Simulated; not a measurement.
# Sb2Br2, Hartree-Fock: a self-consistent calculation at fixed positions

Program: an electronic-structure code (development build), plane waves with its own PAW datasets. The cell is a known structure type with other elements put in, at an estimated volume. It was generated, and needn't be a real material.

## Input

Lengths are in Å, energies in eV and positions fractional. Keys for the starting density, mixing and convergence are left out.

```yaml
crystal:
  lattice:
    - [4.588291, 0.0, 0.0]
    - [2.294145, -6.373197, 0.0]
    - [0.0, 0.0, -4.866057]
  atoms:
    - { symbol: Sb, position: [0.386, 0.228, 0.75] }
    - { symbol: Sb, position: [0.614, 0.772, 0.25] }
    - { symbol: Br, position: [0.16, 0.68, 0.75] }
    - { symbol: Br, position: [0.84, 0.32, 0.25] }
kpoints:
  mp_grid: { grid: [3, 2, 2], shift: [0, 0, 0] }
magnetization:
  spin_polarized: false
scf:
  occupations: { method: fermi_dirac }
hamiltonian:
  pseudopotentials: { kind: paw }
  xc: hf
basis:
  ecutwfc: 420
```

## Result

The hybrid ran on the mesh above. Its free energy and density were then corrected to a 4×3×4 mesh, by adding the change that a PBE run showed between the two meshes.

- Free energy: -18330.1921 eV per cell, -4582.5480 eV per atom (its zero depends on the PAW datasets)
- Valence electrons: 44
- k-points at the start of the run: 8
- Spin: not polarised

Electrons near each atom are the smooth valence density's integral over a sphere (radii in Å: Sb 1.40, Br 1.40). The spheres may overlap, only waves up to 11 Å⁻¹ are summed, and the values aren't ionic charges.

| Atom | Electrons |
|---|---|
| Sb 1 | 12.58 |
| Sb 2 | 12.58 |
| Br 3 | 6.03 |
| Br 4 | 6.03 |

Long-wave Fourier components of the smooth valence density, as its integral over the cell times exp(-iG·r), in electrons:

| h k l | d, Å | Re | Im |
|---|---|---|---|
| 0 1 0 | 6.373 | -1.31 | 0.00 |
| 1 1 0 | 4.317 | -11.8 | 0.00 |
| 1 0 0 | 4.317 | -11.8 | 0.00 |
| 0 1 1 | 3.868 | 13.0 | 0.00 |
| 0 1 -1 | 3.868 | -13.0 | 0.00 |
| 1 1 1 | 3.229 | -17.5 | 0.00 |
| 1 1 -1 | 3.229 | 17.5 | 0.00 |
| 1 0 1 | 3.229 | 17.5 | 0.00 |
| 1 0 -1 | 3.229 | -17.5 | 0.00 |
| 0 2 0 | 3.187 | -21.6 | 0.00 |
| 1 2 0 | 3.118 | 3.68 | 0.00 |
| 1 -1 0 | 3.118 | 3.68 | 0.00 |
| 0 2 1 | 2.666 | 7.66 | 0.00 |
| 0 2 -1 | 2.666 | -7.66 | 0.00 |

This state isn't known to be the ground state.
